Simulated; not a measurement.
# N2PrMg, r2SCAN: a self-consistent calculation at fixed positions

Program: an electronic-structure code (development build), plane waves with its own PAW datasets. The cell is a known structure type with other elements put in, then strained and with its atoms displaced. It was generated, and needn't be a real material.

## Input

Lengths are in Å, energies in eV and positions fractional. Keys for the starting density, mixing and convergence are left out.

```yaml
crystal:
  lattice:
    - [1.591828, 2.866509, -0.001302]
    - [-1.596137, 2.868996, -0.012865]
    - [-1.57559, 0.943639, 5.40278]
  atoms:
    - { symbol: "N", position: [0.301515, 0.507683, 0.742106] }
    - { symbol: "N", position: [0.838951, 0.460032, 0.274116] }
    - { symbol: Pr, position: [0.52985, 0.032238, 0.49442] }
    - { symbol: Mg, position: [0.079985, 0.919107, 0.002464] }
kpoints:
  mp_grid: { grid: [7, 7, 4], shift: [0.0, 0.0, 0.0] }
magnetization:
  spin_polarized: false
scf:
  occupations: { method: tetrahedron }
  lower_state_search: standard
hamiltonian:
  pseudopotentials: { kind: paw }
  xc: r2scan
basis:
  ecutwfc: 500
```

## Result

- Free energy: -9647.9218 eV per cell, -2411.9805 eV per atom (its zero depends on the PAW datasets)
- Valence electrons: 33
- k-points at the start of the run: 99
- Spin: not polarised

Electrons near each atom are the smooth valence density's integral over a sphere (radii in Å: N 1.02, Pr 1.40, Mg 1.40). The spheres may overlap, only waves up to 11 Å⁻¹ are summed, and the values aren't ionic charges.

| Atom | Electrons |
|---|---|
| N 1 | 4.94 |
| N 2 | 5.02 |
| Pr 3 | 11.02 |
| Mg 4 | 9.14 |

Long-wave Fourier components of the smooth valence density, as its integral over the cell times exp(-iG·r), in electrons:

| h k l | d, Å | Re | Im |
|---|---|---|---|
| 0 0 1 | 5.411 | -1.97 | -0.40 |
| 1 1 0 | 2.826 | 2.42 | 1.92 |
| 1 0 0 | 2.746 | 1.93 | -2.74 |
| 0 1 1 | 2.744 | 0.91 | 4.05 |
| 0 0 2 | 2.705 | 5.21 | 0.80 |
| 1 1 1 | 2.700 | 5.28 | 0.76 |
| 0 1 0 | 2.644 | 4.13 | 1.72 |
| 1 0 -1 | 2.631 | 4.54 | -1.75 |
| 1 1 -1 | 2.348 | 14.7 | -2.88 |
| 1 0 1 | 2.300 | 13.3 | -6.06 |
| 0 1 2 | 2.289 | 14.1 | 2.43 |
| 1 1 2 | 2.144 | 4.07 | 0.41 |
| 0 1 -1 | 2.124 | 3.67 | 3.84 |
| 1 0 -2 | 2.110 | 3.06 | -2.17 |

This state isn't known to be the ground state.
